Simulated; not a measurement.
# I4Pd2Hg, PBE: a self-consistent calculation at fixed positions

Program: an electronic-structure code (development build), plane waves with its own PAW datasets. The cell is a crystal's, with a point defect. It was generated, and needn't be a real material.

## Input

Lengths are in Å, energies in eV and positions fractional. Keys for the starting density, mixing and convergence are left out.

```yaml
crystal:
  lattice:
    - [-0.049386, 6.103026, -0.025529]
    - [6.110211, -0.049386, -0.003426]
    - [3.033855, 3.052472, -6.259881]
  atoms:
    - { symbol: I, position: [0.39063, 0.422312, 0.70346] }
    - { symbol: I, position: [0.593189, 0.084989, 0.261691] }
    - { symbol: Pd, position: [0.863525, 0.891164, 0.712312] }
    - { symbol: I, position: [0.145418, 0.588387, 0.26306] }
    - { symbol: Pd, position: [0.74892, 0.223812, 0.502024] }
    - { symbol: I, position: [0.239291, 0.735394, 0.501868] }
    - { symbol: Hg, position: [0.994477, 0.046864, 0.004791] }
kpoints:
  mp_grid: { grid: [4, 4, 3], shift: [0.0, 0.0, 0.0] }
magnetization:
  spin_polarized: false
scf:
  occupations: { method: fermi_dirac }
  lower_state_search: "off"
hamiltonian:
  pseudopotentials: { kind: paw }
  xc: pbe
basis:
  ecutwfc: 420
```

## Result

- Free energy: -57801.1377 eV per cell, -8257.3054 eV per atom (its zero depends on the PAW datasets)
- Energy extrapolated to zero smearing: -57801.0472 eV per cell
- Valence electrons: 124
- k-points at the start of the run: 26
- Spin: not polarised

Electrons near each atom are the smooth valence density's integral over a sphere (radii in Å: I 1.40, Pd 1.40, Hg 1.40). The spheres may overlap, only waves up to 11 Å⁻¹ are summed, and the values aren't ionic charges.

| Atom | Electrons |
|---|---|
| I 1 | 15.31 |
| I 2 | 15.33 |
| Pd 3 | 17.22 |
| I 4 | 15.19 |
| Pd 5 | 17.34 |
| I 6 | 15.52 |
| Hg 7 | 18.67 |

Long-wave Fourier components of the smooth valence density, as its integral over the cell times exp(-iG·r), in electrons:

| h k l | d, Å | Re | Im |
|---|---|---|---|
| 0 0 1 | 6.245 | -23.5 | 0.30 |
| 1 0 1 | 5.501 | 10.8 | 1.27 |
| 0 1 1 | 5.491 | 12.8 | -4.71 |
| 0 1 0 | 5.486 | 17.4 | -2.86 |
| 1 0 0 | 5.465 | 14.2 | 1.71 |
| 1 -1 0 | 4.353 | -10.2 | 17.9 |
| 1 1 1 | 4.283 | -13.9 | -5.22 |
| 1 -1 1 | 3.580 | 33.6 | 45.6 |
| 1 -1 -1 | 3.563 | 32.8 | -44.2 |
| 1 1 2 | 3.543 | 48.0 | -46.4 |
| 1 1 0 | 3.521 | 36.3 | 45.5 |
| 1 0 2 | 3.453 | 17.8 | 2.00 |
| 0 1 2 | 3.442 | 13.9 | -8.69 |
| 0 1 -1 | 3.439 | 15.4 | -2.62 |

This state isn't known to be the ground state.
